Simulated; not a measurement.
# K2Cu2O4, PBE: a self-consistent calculation at fixed positions

Program: an electronic-structure code (development build), plane waves with its own PAW datasets. The cell is strained, with displaced atoms. It was generated, and needn't be a real material.

## Input

Lengths are in Å, energies in eV and positions fractional. Keys for the starting density, mixing and convergence are left out.

```yaml
crystal:
  lattice:
    - [4.427019, -0.018941, 0.015946]
    - [2.238973, -6.012768, -0.044986]
    - [-0.019777, -0.048857, -5.487798]
  atoms:
    - { symbol: K, position: [0.300795, 0.397543, 0.761681] }
    - { symbol: K, position: [0.712281, 0.587257, 0.252037] }
    - { symbol: Cu, position: [0.025317, 0.970417, 0.730023] }
    - { symbol: Cu, position: [0.945128, 0.005126, 0.2709] }
    - { symbol: O, position: [0.135025, 0.774632, 0.990733] }
    - { symbol: O, position: [0.866964, 0.220095, 0.496241] }
    - { symbol: O, position: [0.902448, 0.201761, 0.014402] }
    - { symbol: O, position: [0.090847, 0.804592, 0.482848] }
kpoints:
  mp_grid: { grid: [4, 3, 4], shift: [0.0, 0.5, 0.0] }
magnetization:
  spin_polarized: false
scf:
  occupations: { method: fermi_dirac }
  lower_state_search: "off"
hamiltonian:
  pseudopotentials: { kind: paw }
  xc: pbe
basis:
  ecutwfc: 420
```

## Result

- Free energy: -18592.4359 eV per cell, -2324.0545 eV per atom (its zero depends on the PAW datasets)
- Energy extrapolated to zero smearing: -18592.4134 eV per cell
- Valence electrons: 80
- k-points at the start of the run: 26
- Spin: not polarised

Electrons near each atom are the smooth valence density's integral over a sphere (radii in Å: K 1.40, Cu 1.40, O 0.95). The spheres may overlap, only waves up to 11 Å⁻¹ are summed, and the values aren't ionic charges.

| Atom | Electrons |
|---|---|
| K 1 | 7.84 |
| K 2 | 7.86 |
| Cu 3 | 19.64 |
| Cu 4 | 20.02 |
| O 5 | 5.54 |
| O 6 | 5.59 |
| O 7 | 5.54 |
| O 8 | 5.81 |

Long-wave Fourier components of the smooth valence density, as the integral over the cell of the density times exp(-iG·r), in electrons:

| h k l | d, Å | Re | Im |
|---|---|---|---|
| 0 1 0 | 6.002 | 27.8 | 1.99 |
| 0 0 1 | 5.487 | -3.89 | -0.93 |
| 1 1 0 | 4.165 | 44.7 | 5.46 |
| 1 0 0 | 4.142 | 43.2 | 3.17 |
| 0 1 1 | 4.086 | -1.45 | -0.37 |
| 0 1 -1 | 4.014 | -7.97 | 0.02 |
| 1 0 -1 | 3.327 | -22.2 | -2.25 |
| 1 1 -1 | 3.319 | 2.61 | -1.05 |
| 1 1 1 | 3.316 | -10.4 | -0.89 |
| 1 0 1 | 3.285 | 14.1 | -3.00 |
| 0 2 0 | 3.001 | 15.6 | 4.66 |
| 1 2 0 | 2.981 | 29.4 | 7.35 |
| 1 -1 0 | 2.956 | 26.4 | -0.26 |
| 0 0 2 | 2.744 | -19.2 | 1.81 |

This state isn't known to be the ground state.
